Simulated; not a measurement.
# Ba2Co2N4, HSE06: a self-consistent calculation at fixed positions

Program: an electronic-structure code (development build), plane waves with its own PAW datasets. The cell is a known structure type with other elements put in, then strained and with its atoms displaced. It was generated, and needn't be a real material.

## Input

Lengths are in Å, energies in eV and positions fractional. Keys for the starting density, mixing and convergence are left out.

```yaml
crystal:
  lattice:
    - [4.010401, 0.03108, -0.038905]
    - [0.060739, 8.120174, -0.031254]
    - [-0.068958, -0.016215, 4.056124]
  atoms:
    - { symbol: Ba, position: [0.720162, 0.195516, 0.759512] }
    - { symbol: Ba, position: [0.246882, 0.804349, 0.23729] }
    - { symbol: Co, position: [0.755689, 0.592092, 0.761257] }
    - { symbol: Co, position: [0.244646, 0.401106, 0.235887] }
    - { symbol: "N", position: [0.750474, 0.851823, 0.74652] }
    - { symbol: "N", position: [0.24228, 0.15186, 0.25307] }
    - { symbol: "N", position: [0.732887, 0.491306, 0.253414] }
    - { symbol: "N", position: [0.251438, 0.49098, 0.738723] }
kpoints:
  mp_grid: { grid: [3, 2, 3], shift: [0, 0, 0] }
magnetization:
  spin_polarized: false
scf:
  occupations: { method: fermi_dirac }
hamiltonian:
  pseudopotentials: { kind: paw }
  xc: hse06
basis:
  ecutwfc: 420
```

## Result

The hybrid ran on the mesh above. Its free energy and density were then corrected to a 5×3×5 mesh, by adding the change that a PBE run showed between the two meshes.

- Free energy: -23687.3962 eV per cell, -2960.9245 eV per atom (its zero depends on the PAW datasets)
- Valence electrons: 74
- k-points at the start of the run: 10
- Spin: not polarised

Electrons near each atom are the smooth valence density's integral over a sphere (radii in Å: Ba 1.40, Co 1.39, N 1.02). The spheres may overlap, only waves up to 11 Å⁻¹ are summed, and the values aren't ionic charges.

| Atom | Electrons |
|---|---|
| Ba 1 | 7.40 |
| Ba 2 | 7.38 |
| Co 3 | 16.49 |
| Co 4 | 16.64 |
| N 5 | 4.55 |
| N 6 | 4.57 |
| N 7 | 4.62 |
| N 8 | 4.62 |

Long-wave Fourier components of the smooth valence density, as its integral over the cell times exp(-iG·r), in electrons:

| h k l | d, Å | Re | Im |
|---|---|---|---|
| 0 1 0 | 8.119 | -24.8 | -1.17 |
| 0 2 0 | 4.060 | 7.38 | 1.41 |
| 0 0 1 | 4.055 | 2.44 | 0.05 |
| 1 0 0 | 4.009 | -0.17 | -0.08 |
| 0 1 -1 | 3.639 | 11.6 | 0.18 |
| 0 1 1 | 3.617 | -14.3 | -0.33 |
| 1 1 0 | 3.616 | -13.5 | 0.53 |
| 1 -1 0 | 3.573 | 12.6 | -1.02 |
| 1 0 -1 | 2.890 | 30.7 | 0.31 |
| 0 2 -1 | 2.880 | -20.3 | -0.89 |
| 1 2 0 | 2.874 | 20.7 | 1.36 |
| 0 2 1 | 2.858 | 20.4 | 1.35 |
| 1 -2 0 | 2.831 | -20.0 | 0.95 |
| 1 0 1 | 2.814 | -30.0 | -0.53 |

This state isn't known to be the ground state.
